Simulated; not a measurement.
# Hg4Cd4Cl4Se4, r2SCAN: a self-consistent calculation at fixed positions

Program: an electronic-structure code (development build), plane waves with its own PAW datasets. The cell is a known structure type with other elements put in, then strained and with its atoms displaced. It was generated, and needn't be a real material.

## Input

Lengths are in Å, energies in eV and positions fractional. Keys for the starting density, mixing and convergence are left out.

```yaml
crystal:
  lattice:
    - [9.257858, -0.059144, -0.009341]
    - [4.689251, -9.464311, -0.0425]
    - [0.004783, -0.018991, -4.737692]
  atoms:
    - { symbol: Hg, position: [0.746098, 0.003095, 0.465961] }
    - { symbol: Hg, position: [0.272526, 0.991247, 0.476672] }
    - { symbol: Hg, position: [0.845081, 0.299272, 0.516766] }
    - { symbol: Hg, position: [0.147879, 0.724317, 0.519337] }
    - { symbol: Cd, position: [0.571147, 0.279162, 0.974045] }
    - { symbol: Cd, position: [0.436953, 0.724701, 0.984833] }
    - { symbol: Cd, position: [0.847582, 0.709954, 0.008172] }
    - { symbol: Cd, position: [0.142892, 0.271899, 0.030875] }
    - { symbol: Cl, position: [0.734986, 0.500892, 0.001437] }
    - { symbol: Cl, position: [0.250962, 0.498173, 0.996363] }
    - { symbol: Cl, position: [0.481925, 0.019582, 0.963801] }
    - { symbol: Cl, position: [0.998468, 0.988103, 0.9793] }
    - { symbol: Se, position: [0.60887, 0.247008, 0.516352] }
    - { symbol: Se, position: [0.38075, 0.751836, 0.477303] }
    - { symbol: Se, position: [0.867176, 0.72962, 0.46206] }
    - { symbol: Se, position: [0.164374, 0.264341, 0.493627] }
kpoints:
  mp_grid: { grid: [2, 2, 4], shift: [0.5, 0.0, 0.0] }
magnetization:
  spin_polarized: false
scf:
  occupations: { method: gaussian, width: 0.131 }
  lower_state_search: "off"
hamiltonian:
  pseudopotentials: { kind: paw }
  xc: r2scan
basis:
  ecutwfc: 500
```

## Result

- Free energy: -114631.1135 eV per cell, -7164.4446 eV per atom (its zero depends on the PAW datasets)
- Energy extrapolated to zero smearing: -114631.0717 eV per cell
- Valence electrons: 252
- k-points at the start of the run: 8
- Spin: not polarised

Electrons near each atom are the smooth valence density's integral over a sphere (radii in Å: Hg 1.40, Cd 1.40, Cl 1.28, Se 1.40). The spheres may overlap, only waves up to 11 Å⁻¹ are summed, and the values aren't ionic charges.

| Atom | Electrons |
|---|---|
| Hg 1 | 18.65 |
| Hg 2 | 18.69 |
| Hg 3 | 18.63 |
| Hg 4 | 18.68 |
| Cd 5 | 18.93 |
| Cd 6 | 18.86 |
| Cd 7 | 18.96 |
| Cd 8 | 18.95 |
| Cl 9 | 6.20 |
| Cl 10 | 6.18 |
| Cl 11 | 6.18 |
| Cl 12 | 6.15 |
| Se 13 | 15.59 |
| Se 14 | 15.66 |
| Se 15 | 15.40 |
| Se 16 | 15.33 |

Long-wave Fourier components of the smooth valence density, as its integral over the cell times exp(-iG·r), in electrons:

| h k l | d, Å | Re | Im |
|---|---|---|---|
| 0 1 0 | 9.434 | 12.3 | 0.43 |
| 1 1 0 | 8.353 | 3.96 | -1.49 |
| 1 0 0 | 8.269 | 1.41 | -0.99 |
| 1 2 0 | 5.233 | -3.92 | 4.47 |
| 1 -1 0 | 5.172 | -18.0 | -7.73 |
| 0 0 1 | 4.738 | -30.1 | -4.17 |
| 0 2 0 | 4.717 | -90.2 | 1.09 |
| 2 1 0 | 4.629 | -86.0 | 5.11 |
| 0 1 1 | 4.247 | -28.1 | -4.77 |
| 0 1 -1 | 4.220 | -36.7 | 3.74 |
| 2 2 0 | 4.177 | -18.9 | 4.67 |
| 2 0 0 | 4.135 | -31.7 | 3.58 |
| 1 1 1 | 4.130 | -25.5 | 6.69 |
| 1 0 -1 | 4.114 | -20.0 | 8.91 |

This state isn't known to be the ground state.
